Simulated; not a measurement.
# PrN, r2SCAN: a self-consistent calculation at fixed positions

Program: an electronic-structure code (development build), plane waves with its own PAW datasets. The cell is a known structure type with other elements put in, at an estimated volume. It was generated, and needn't be a real material.

## Input

Lengths are in Å, energies in eV and positions fractional. Keys for the starting density, mixing and convergence are left out.

```yaml
crystal:
  lattice:
    - [0.0, 2.50362798, 2.50362798]
    - [2.50362798, 0.0, 2.50362798]
    - [2.50362798, 2.50362798, 0.0]
  symmetry: { detect: false, time_reversal: true }
  atoms:
    - { symbol: Pr, position: [0.0, 0.0, 0.0], spin: 2.0 }
    - { symbol: "N", position: [0.5, 0.5, 0.5] }
kpoints:
  mp_grid: { grid: [6, 6, 6], shift: [0.0, 0.0, 0.0] }
magnetization:
  spin_polarized: true
scf:
  occupations: { method: fermi_dirac, width: 0.0789 }
hamiltonian:
  pseudopotentials: { kind: paw }
  xc: r2scan
basis:
  ecutwfc: 500
```

## Result

- Free energy: -7336.6984 eV per cell, -3668.3492 eV per atom (its zero depends on the PAW datasets)
- Energy extrapolated to zero smearing: -7336.6869 eV per cell
- Valence electrons: 18
- k-points at the start of the run: 112
- Spin: collinear
- Total spin moment of the cell: about 1.9 μB

Electrons near each atom are the smooth valence density's integral over a sphere (radii in Å: Pr 1.40, N 1.02). The spheres may overlap, only waves up to 11 Å⁻¹ are summed, and the values aren't ionic charges. The spin moments are the program's own, from other spheres that don't overlap.

| Atom | Electrons | Spin moment, μB |
|---|---|---|
| Pr 1 | 10.57 | 1.82 |
| N 2 | 4.87 | -0.12 |

Long-wave Fourier components of the smooth valence density, as its integral over the cell times exp(-iG·r), in electrons:

| h k l | d, Å | Re | Im |
|---|---|---|---|
| 1 1 1 | 2.891 | 1.89 | 0.00 |
| 0 0 1 | 2.891 | 1.89 | 0.00 |
| 0 1 0 | 2.891 | 1.92 | 0.00 |
| 1 0 0 | 2.891 | 1.89 | 0.00 |
| 0 1 1 | 2.504 | 7.14 | 0.00 |
| 1 0 1 | 2.504 | 7.14 | 0.00 |
| 1 1 0 | 2.504 | 7.14 | 0.00 |
| 1 1 2 | 1.770 | 3.05 | 0.00 |
| 1 2 1 | 1.770 | 3.08 | 0.00 |
| 1 -1 0 | 1.770 | 3.08 | 0.00 |
| 2 1 1 | 1.770 | 3.05 | 0.00 |
| 0 1 -1 | 1.770 | 3.08 | 0.00 |
| 1 0 -1 | 1.770 | 3.05 | 0.00 |
| 2 2 1 | 1.510 | -0.46 | 0.00 |

This state isn't known to be the ground state. An open f shell has many self-consistent states, and a run often ends in a higher one.
